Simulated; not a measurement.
# Mg2Mo2N4, PBE: a self-consistent calculation at fixed positions

Program: an electronic-structure code (development build), plane waves with its own PAW datasets. The cell matches entry 7208132 of the Crystallography Open Database, at 0.983 times its volume per atom.

## Input

Lengths are in Å, energies in eV and positions fractional. Keys for the starting density, mixing and convergence are left out.

```yaml
crystal:
  lattice:
    - [2.894271, 0.0, 0.0]
    - [-1.447131, 2.506517, 0.0]
    - [0.0, 0.0, 10.490344]
  atoms:
    - { symbol: Mg, position: [0.0, 0.0, 0.0] }
    - { symbol: Mg, position: [0.0, 0.0, 0.5] }
    - { symbol: Mo, position: [0.33333, 0.66667, 0.75] }
    - { symbol: Mo, position: [0.66666, 0.33333, 0.25] }
    - { symbol: "N", position: [0.33333, 0.66667, 0.1384] }
    - { symbol: "N", position: [0.66666, 0.33333, 0.6384] }
    - { symbol: "N", position: [0.33333, 0.66667, 0.3616] }
    - { symbol: "N", position: [0.66667, 0.33334, 0.8616] }
kpoints:
  mp_grid: { grid: [7, 7, 2], shift: [0.0, 0.0, 0.0] }
magnetization:
  spin_polarized: false
scf:
  occupations: { method: fermi_dirac }
  lower_state_search: "off"
hamiltonian:
  pseudopotentials: { kind: paw }
  xc: pbe
basis:
  ecutwfc: 420
```

## Result

- Free energy: -15301.7542 eV per cell, -1912.7193 eV per atom (its zero depends on the PAW datasets)
- Energy extrapolated to zero smearing: -15301.7499 eV per cell
- Valence electrons: 68
- k-points at the start of the run: 16
- Spin: not polarised

Electrons near each atom are the smooth valence density's integral over a sphere (radii in Å: Mg 1.40, Mo 1.40, N 1.02). The spheres may overlap, only waves up to 11 Å⁻¹ are summed, and the values aren't ionic charges.

| Atom | Electrons |
|---|---|
| Mg 1 | 9.56 |
| Mg 2 | 9.56 |
| Mo 3 | 13.65 |
| Mo 4 | 13.65 |
| N 5 | 5.15 |
| N 6 | 5.15 |
| N 7 | 5.15 |
| N 8 | 5.15 |

Long-wave Fourier components of the smooth valence density, as its integral over the cell times exp(-iG·r), in electrons:

| h k l | d, Å | Re | Im |
|---|---|---|---|
| 0 0 2 | 5.245 | -8.13 | 0.00 |
| 0 0 4 | 2.623 | 15.0 | 0.00 |
| 1 0 0 | 2.506 | 1.00 | 0.00 |
| 0 1 0 | 2.506 | 1.00 | 0.00 |
| 1 -1 0 | 2.506 | 1.00 | 0.00 |
| 0 1 1 | 2.438 | -2.94 | 0.00 |
| 0 1 -1 | 2.438 | 2.94 | 0.00 |
| 1 0 1 | 2.438 | 2.94 | 0.00 |
| 1 0 -1 | 2.438 | -2.94 | 0.00 |
| 1 -1 1 | 2.438 | -2.94 | 0.00 |
| 1 -1 -1 | 2.438 | 2.94 | 0.00 |
| 1 0 2 | 2.262 | 18.5 | 0.00 |
| 1 0 -2 | 2.262 | 18.5 | 0.00 |
| 0 1 2 | 2.262 | 18.5 | 0.00 |

This state isn't known to be the ground state.
